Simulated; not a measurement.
# Ti2Cl6Cs2, r2SCAN: a self-consistent calculation at fixed positions

Program: an electronic-structure code (development build), plane waves with its own PAW datasets. The cell is a known structure type with other elements put in, at an estimated volume. It was generated, and needn't be a real material.

## Input

Lengths are in Å, energies in eV and positions fractional. Keys for the starting density, mixing and convergence are left out.

```yaml
crystal:
  lattice:
    - [0.0, 5.12884619, 5.12884619]
    - [5.12884619, 0.0, 5.12884619]
    - [5.12884619, 5.12884619, 0.0]
  atoms:
    - { symbol: Ti, position: [0.0, 0.0, 0.0], spin: 2.0 }
    - { symbol: Ti, position: [0.5, 0.5, 0.5], spin: -2.0 }
    - { symbol: Cl, position: [0.75, 0.25, 0.25] }
    - { symbol: Cl, position: [0.25, 0.75, 0.75] }
    - { symbol: Cl, position: [0.25, 0.75, 0.25] }
    - { symbol: Cl, position: [0.75, 0.25, 0.75] }
    - { symbol: Cl, position: [0.25, 0.25, 0.75] }
    - { symbol: Cl, position: [0.75, 0.75, 0.25] }
    - { symbol: Cs, position: [0.25, 0.25, 0.25] }
    - { symbol: Cs, position: [0.75, 0.75, 0.75] }
kpoints:
  mp_grid: { grid: [3, 3, 3], shift: [0.0, 0.0, 0.0] }
magnetization:
  spin_polarized: true
scf:
  occupations: { method: gaussian, width: 0.0105 }
hamiltonian:
  pseudopotentials: { kind: paw }
  xc: r2scan
basis:
  ecutwfc: 500
```

## Result

- Free energy: -22901.9449 eV per cell, -2290.1945 eV per atom (its zero depends on the PAW datasets)
- Energy extrapolated to zero smearing: -22901.9449 eV per cell
- Valence electrons: 84
- k-points at the start of the run: 14 (the crystal's symmetry wasn't imposed)
- Spin: collinear
- Total spin moment of the cell: about 0.0 μB

Electrons near each atom are the smooth valence density's integral over a sphere (radii in Å: Ti 1.40, Cl 1.28, Cs 1.40). The spheres may overlap, only waves up to 11 Å⁻¹ are summed, and the values aren't ionic charges. The spin moments are the program's own, from other spheres that don't overlap.

| Atom | Electrons | Spin moment, μB |
|---|---|---|
| Ti 1 | 10.68 | 1.53 |
| Ti 2 | 10.68 | -1.53 |
| Cl 3 | 6.28 | 0.00 |
| Cl 4 | 6.28 | 0.00 |
| Cl 5 | 6.28 | 0.00 |
| Cl 6 | 6.28 | 0.00 |
| Cl 7 | 6.28 | 0.00 |
| Cl 8 | 6.28 | 0.00 |
| Cs 9 | 6.68 | 0.00 |
| Cs 10 | 6.68 | 0.00 |

Long-wave Fourier components of the smooth valence density, as its integral over the cell times exp(-iG·r), in electrons:

| h k l | d, Å | Re | Im |
|---|---|---|---|
| 0 1 1 | 5.129 | 18.8 | 0.00 |
| 1 0 1 | 5.129 | 18.8 | 0.00 |
| 1 1 0 | 5.129 | 18.8 | 0.00 |
| 1 2 1 | 3.627 | 15.8 | 0.00 |
| 2 1 1 | 3.627 | 15.9 | 0.00 |
| 0 1 -1 | 3.627 | 15.8 | 0.00 |
| 1 0 -1 | 3.627 | 15.8 | 0.00 |
| 1 1 2 | 3.627 | 15.8 | 0.00 |
| 1 -1 0 | 3.627 | 15.8 | 0.00 |
| 1 0 2 | 3.093 | 0.05 | 0.00 |
| 1 1 -1 | 3.093 | -0.05 | 0.00 |
| 1 2 0 | 3.093 | 0.05 | 0.00 |
| 1 2 2 | 3.093 | 0.09 | 0.00 |
| 1 -1 1 | 3.093 | -0.05 | 0.00 |

This state isn't known to be the ground state.
